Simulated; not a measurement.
# As2Ni2La2, PBE0: a self-consistent calculation at fixed positions

Program: an electronic-structure code (development build), plane waves with its own PAW datasets. The cell is a known structure type with other elements put in, at an estimated volume. It was generated, and needn't be a real material.

## Input

Lengths are in Å, energies in eV and positions fractional. Keys for the starting density, mixing and convergence are left out.

```yaml
crystal:
  lattice:
    - [0.0, 4.19434753, 0.0]
    - [4.19434753, 0.0, 0.0]
    - [2.09717427, 2.09717427, -7.48811818]
  atoms:
    - { symbol: As, position: [0.0, 0.0, 0.0] }
    - { symbol: As, position: [0.75, 0.25, 0.5] }
    - { symbol: Ni, position: [0.16511, 0.16511, 0.66978], spin: 2.0 }
    - { symbol: Ni, position: [0.91511, 0.41511, 0.16978], spin: 2.0 }
    - { symbol: La, position: [0.5808, 0.5808, 0.8384] }
    - { symbol: La, position: [0.3308, 0.8308, 0.3384] }
kpoints:
  mp_grid: { grid: [3, 3, 1], shift: [0, 0, 0] }
magnetization:
  spin_polarized: true
scf:
  occupations: { method: fermi_dirac }
hamiltonian:
  pseudopotentials: { kind: paw }
  xc: pbe0
basis:
  ecutwfc: 420
```

## Result

The hybrid ran on the mesh above. Its free energy and density were then corrected to a 5×5×3 mesh, by adding the change that a PBE run showed between the two meshes.

- Free energy: -33904.0200 eV per cell, -5650.6700 eV per atom (its zero depends on the PAW datasets)
- Valence electrons: 88
- k-points at the start of the run: 4
- Spin: collinear, with every site's spin moment under 0.01 μB

Electrons near each atom are the smooth valence density's integral over a sphere (radii in Å: As 1.40, Ni 1.38, La 1.40). The spheres may overlap, only waves up to 11 Å⁻¹ are summed, and the values aren't ionic charges.

| Atom | Electrons |
|---|---|
| As 1 | 14.28 |
| As 2 | 14.28 |
| Ni 3 | 17.75 |
| Ni 4 | 17.75 |
| La 5 | 8.12 |
| La 6 | 8.12 |

Long-wave Fourier components of the smooth valence density, as the integral over the cell of the density times exp(-iG·r), in electrons:

| h k l | d, Å | Re | Im |
|---|---|---|---|
| 0 1 1 | 4.039 | 4.22 | 24.8 |
| 1 0 1 | 4.039 | 24.8 | -4.22 |
| 0 1 0 | 4.039 | 4.21 | -24.9 |
| 1 0 0 | 4.039 | 24.9 | 4.21 |
| 0 0 2 | 3.744 | 2.15 | -15.6 |
| 0 1 2 | 3.211 | -7.82 | -0.15 |
| 0 1 -1 | 3.211 | -7.81 | 0.15 |
| 1 0 2 | 3.211 | 0.15 | -7.82 |
| 1 0 -1 | 3.211 | 0.15 | 7.81 |
| 1 1 0 | 2.757 | 9.80 | -28.8 |
| 1 1 2 | 2.757 | 9.81 | 28.8 |
| 1 -1 1 | 2.757 | 9.80 | 28.8 |
| 1 -1 -1 | 2.757 | 9.80 | -28.8 |
| 0 1 3 | 2.438 | 28.5 | 3.95 |

This state isn't known to be the ground state.
